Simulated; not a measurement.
# Ni2O4H4, a composed functional: a self-consistent calculation at fixed positions

Program: an electronic-structure code (development build), plane waves with its own PAW datasets. The cell is strained, with displaced atoms. It was generated, and needn't be a real material.

## Input

Lengths are in Å, energies in eV and positions fractional. Keys for the starting density, mixing and convergence are left out.

```yaml
crystal:
  lattice:
    - [4.568088, 2.755617, 0.022933]
    - [-1.49897, 2.714523, 0.026255]
    - [-0.002447, 0.043246, 4.539726]
  atoms:
    - { symbol: Ni, position: [0.992056, 0.990799, 0.996723] }
    - { symbol: Ni, position: [0.498808, 0.522437, 0.998526] }
    - { symbol: O, position: [0.157135, 0.483249, 0.194706] }
    - { symbol: O, position: [0.666238, 0.983635, 0.206421] }
    - { symbol: O, position: [0.327832, 0.011863, 0.773346] }
    - { symbol: O, position: [0.825345, 0.510122, 0.791039] }
    - { symbol: H, position: [0.178643, 0.48282, 0.471623] }
    - { symbol: H, position: [0.684611, 0.027659, 0.434307] }
    - { symbol: H, position: [0.353204, 0.01136, 0.523735] }
    - { symbol: H, position: [0.847467, 0.446381, 0.537021] }
kpoints:
  mp_grid: { grid: [4, 6, 4], shift: [0.0, 0.0, 0.0] }
magnetization:
  spin_polarized: false
scf:
  occupations: { method: fermi_dirac }
  lower_state_search: "off"
hamiltonian:
  pseudopotentials: { kind: paw }
  xc: { exchange: { slater: 0.47, rpw86: 0.53 }, correlation: lyp }
basis:
  ecutwfc: 420
```

## Result

- Free energy: -13922.9566 eV per cell, -1392.2957 eV per atom (its zero depends on the PAW datasets)
- Energy extrapolated to zero smearing: -13922.8462 eV per cell
- Valence electrons: 64
- k-points at the start of the run: 52
- Spin: not polarised

Electrons near each atom are the smooth valence density's integral over a sphere (radii in Å: Ni 1.38, O 0.95, H 0.66). The spheres may overlap, only waves up to 11 Å⁻¹ are summed, and the values aren't ionic charges.

| Atom | Electrons |
|---|---|
| Ni 1 | 18.10 |
| Ni 2 | 18.01 |
| O 3 | 5.63 |
| O 4 | 5.78 |
| O 5 | 5.68 |
| O 6 | 5.69 |
| H 7 | 0.59 |
| H 8 | 0.86 |
| H 9 | 0.72 |
| H 10 | 0.67 |

Long-wave Fourier components of the smooth valence density, as its integral over the cell times exp(-iG·r), in electrons:

| h k l | d, Å | Re | Im |
|---|---|---|---|
| 1 0 0 | 5.331 | 0.17 | 0.91 |
| 0 0 1 | 4.539 | 33.8 | 0.62 |
| 1 0 1 | 3.470 | 0.81 | 0.83 |
| 1 0 -1 | 3.442 | 0.05 | 0.91 |
| 0 1 0 | 3.098 | 0.15 | 2.30 |
| 1 1 0 | 2.724 | 15.5 | -0.78 |
| 2 0 0 | 2.665 | 16.4 | 1.03 |
| 1 -1 0 | 2.635 | 17.5 | 1.80 |
| 0 1 1 | 2.579 | -0.57 | 2.71 |
| 0 1 -1 | 2.539 | -0.60 | 2.71 |
| 1 1 1 | 2.356 | 33.9 | 1.07 |
| 1 1 -1 | 2.317 | 10.2 | -0.67 |
| 2 0 1 | 2.307 | 10.1 | -0.09 |
| 2 0 -1 | 2.290 | 34.2 | 0.92 |

This state isn't known to be the ground state.
